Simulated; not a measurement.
# Ba3P3Na3, a composed functional: a self-consistent calculation at fixed positions

Program: an electronic-structure code (development build), plane waves with its own PAW datasets. The cell is strained, with displaced atoms. It was generated, and needn't be a real material.

## Input

Lengths are in Å, energies in eV and positions fractional. Keys for the starting density, mixing and convergence are left out.

```yaml
crystal:
  lattice:
    - [3.904105, 6.678568, -0.086654]
    - [-3.889626, 6.670208, -0.043729]
    - [-0.025279, -0.044332, 4.659326]
  atoms:
    - { symbol: Ba, position: [0.578432, 0.417747, 0.504163] }
    - { symbol: Ba, position: [0.416146, 0.993483, 0.497315] }
    - { symbol: Ba, position: [0.985824, 0.599723, 0.502275] }
    - { symbol: P, position: [0.334374, 0.337261, 0.995503] }
    - { symbol: P, position: [0.662421, 0.664123, 0.003655] }
    - { symbol: Na, position: [0.236356, 0.76568, 0.004414] }
    - { symbol: Na, position: [0.763477, 0.005016, 0.00544] }
    - { symbol: Na, position: [0.999395, 0.232775, 0.987729] }
    - { symbol: P, position: [0.004028, 0.990479, 0.501071] }
kpoints:
  mp_grid: { grid: [2, 2, 2], shift: [0, 0, 0] }
magnetization:
  spin_polarized: false
scf:
  occupations: { method: gaussian, width: 0.2019 }
hamiltonian:
  pseudopotentials: { kind: paw }
  xc: { preset: r2scan0, exx: 0.164 }
basis:
  ecutwfc: 500
```

## Result

The hybrid ran on the mesh above. Its free energy and density were then corrected to a 3×3×4 mesh, by adding the change that an r2SCAN run showed between the two meshes.

- Free energy: -24644.8577 eV per cell, -2738.3175 eV per atom (its zero depends on the PAW datasets)
- Valence electrons: 72
- k-points at the start of the run: 8
- Spin: not polarised

Electrons near each atom are the smooth valence density's integral over a sphere (radii in Å: Ba 1.40, P 1.39, Na 1.40). The spheres may overlap, only waves up to 11 Å⁻¹ are summed, and the values aren't ionic charges.

| Atom | Electrons |
|---|---|
| Ba 1 | 7.38 |
| Ba 2 | 7.38 |
| Ba 3 | 7.38 |
| P 4 | 4.42 |
| P 5 | 4.46 |
| Na 6 | 8.36 |
| Na 7 | 8.34 |
| Na 8 | 8.33 |
| P 9 | 4.44 |

Long-wave Fourier components of the smooth valence density, as the integral over the cell of the density times exp(-iG·r), in electrons:

| h k l | d, Å | Re | Im |
|---|---|---|---|
| 1 0 0 | 6.736 | 3.68 | 0.32 |
| 0 1 0 | 6.724 | 4.46 | 1.05 |
| 1 1 0 | 6.673 | 4.94 | 0.02 |
| 0 0 1 | 4.659 | 8.52 | 0.30 |
| 1 -1 0 | 3.897 | -2.57 | 3.11 |
| 2 1 0 | 3.867 | -3.50 | -4.06 |
| 1 0 -1 | 3.866 | 6.13 | -0.78 |
| 1 2 0 | 3.860 | -2.73 | 3.15 |
| 1 1 -1 | 3.855 | 6.13 | -0.18 |
| 0 1 -1 | 3.830 | 5.27 | -0.56 |
| 0 1 1 | 3.829 | 7.08 | -1.46 |
| 1 0 1 | 3.798 | 6.32 | 0.35 |
| 1 1 1 | 3.786 | 7.33 | -0.20 |
| 2 0 0 | 3.368 | 1.84 | 0.73 |

This state isn't known to be the ground state.
